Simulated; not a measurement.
# N8Be4Si4, PBE: a self-consistent calculation at fixed positions

Program: an electronic-structure code (development build), plane waves with its own PAW datasets. The cell is strained, with displaced atoms. It was generated, and needn't be a real material. It carries a charge of +2 e.

## Input

Lengths are in Å, energies in eV and positions fractional. Keys for the starting density, mixing and convergence are left out.

```yaml
crystal:
  lattice:
    - [4.886298, -0.013433, 0.031811]
    - [-0.015511, 5.696134, -0.046315]
    - [0.029874, -0.037668, 4.616419]
  atoms:
    - { symbol: "N", position: [0.0422, 0.111249, 0.343191] }
    - { symbol: "N", position: [0.928674, 0.877565, 0.866156] }
    - { symbol: "N", position: [0.420242, 0.62447, 0.889282] }
    - { symbol: "N", position: [0.579825, 0.356787, 0.343459] }
    - { symbol: Be, position: [0.087993, 0.636554, 0.984923] }
    - { symbol: Be, position: [0.927161, 0.348183, 0.506002] }
    - { symbol: Be, position: [0.437637, 0.137902, 0.508282] }
    - { symbol: Be, position: [0.58005, 0.876186, 0.943641] }
    - { symbol: "N", position: [0.087243, 0.614574, 0.376458] }
    - { symbol: "N", position: [0.918516, 0.359923, 0.89144] }
    - { symbol: "N", position: [0.391217, 0.111347, 0.85625] }
    - { symbol: "N", position: [0.600819, 0.863558, 0.391907] }
    - { symbol: Si, position: [0.082459, 0.112978, 0.035644] }
    - { symbol: Si, position: [0.95432, 0.903662, 0.494963] }
    - { symbol: Si, position: [0.438126, 0.643412, 0.484956] }
    - { symbol: Si, position: [0.601802, 0.397712, 0.992737] }
kpoints:
  mp_grid: { grid: [4, 3, 4], shift: [0.0, 0.5, 0.0] }
magnetization:
  spin_polarized: false
scf:
  occupations: { method: fermi_dirac }
  lower_state_search: "off"
hamiltonian:
  pseudopotentials: { kind: paw }
  xc: pbe
total_charge: 2
basis:
  ecutwfc: 420
```

## Result

- Free energy: -6015.5143 eV per cell, -375.9696 eV per atom (its zero depends on the PAW datasets)
- Energy extrapolated to zero smearing: -6015.4054 eV per cell
- Valence electrons: 62
- k-points at the start of the run: 26
- Spin: not polarised

Electrons near each atom are the smooth valence density's integral over a sphere (radii in Å: N 1.02, Be 1.31, Si 1.40). The spheres may overlap, only waves up to 11 Å⁻¹ are summed, and the values aren't ionic charges.

| Atom | Electrons |
|---|---|
| N 1 | 5.78 |
| N 2 | 5.28 |
| N 3 | 5.26 |
| N 4 | 5.21 |
| Be 5 | 3.38 |
| Be 6 | 3.23 |
| Be 7 | 3.40 |
| Be 8 | 3.38 |
| N 9 | 5.02 |
| N 10 | 5.25 |
| N 11 | 5.14 |
| N 12 | 5.23 |
| Si 13 | 6.87 |
| Si 14 | 6.37 |
| Si 15 | 5.51 |
| Si 16 | 6.00 |

Long-wave Fourier components of the smooth valence density, as the integral over the cell of the density times exp(-iG·r), in electrons:

| h k l | d, Å | Re | Im |
|---|---|---|---|
| 0 1 0 | 5.696 | 1.47 | -0.04 |
| 1 0 0 | 4.886 | 1.38 | 0.50 |
| 0 0 1 | 4.616 | 0.94 | -0.92 |
| 1 -1 0 | 3.718 | 2.48 | 1.16 |
| 1 1 0 | 3.699 | 4.07 | -0.97 |
| 0 1 -1 | 3.615 | 0.19 | -3.41 |
| 0 1 1 | 3.558 | -2.20 | -1.53 |
| 1 0 1 | 3.377 | 1.51 | -1.83 |
| 1 0 -1 | 3.334 | -0.67 | -0.10 |
| 1 -1 1 | 2.925 | 1.24 | -1.74 |
| 1 1 -1 | 2.887 | 0.54 | -0.54 |
| 1 1 1 | 2.885 | 1.65 | -4.46 |
| 1 -1 -1 | 2.867 | -0.19 | -0.75 |
| 0 2 0 | 2.848 | 0.04 | -0.20 |

This state isn't known to be the ground state.
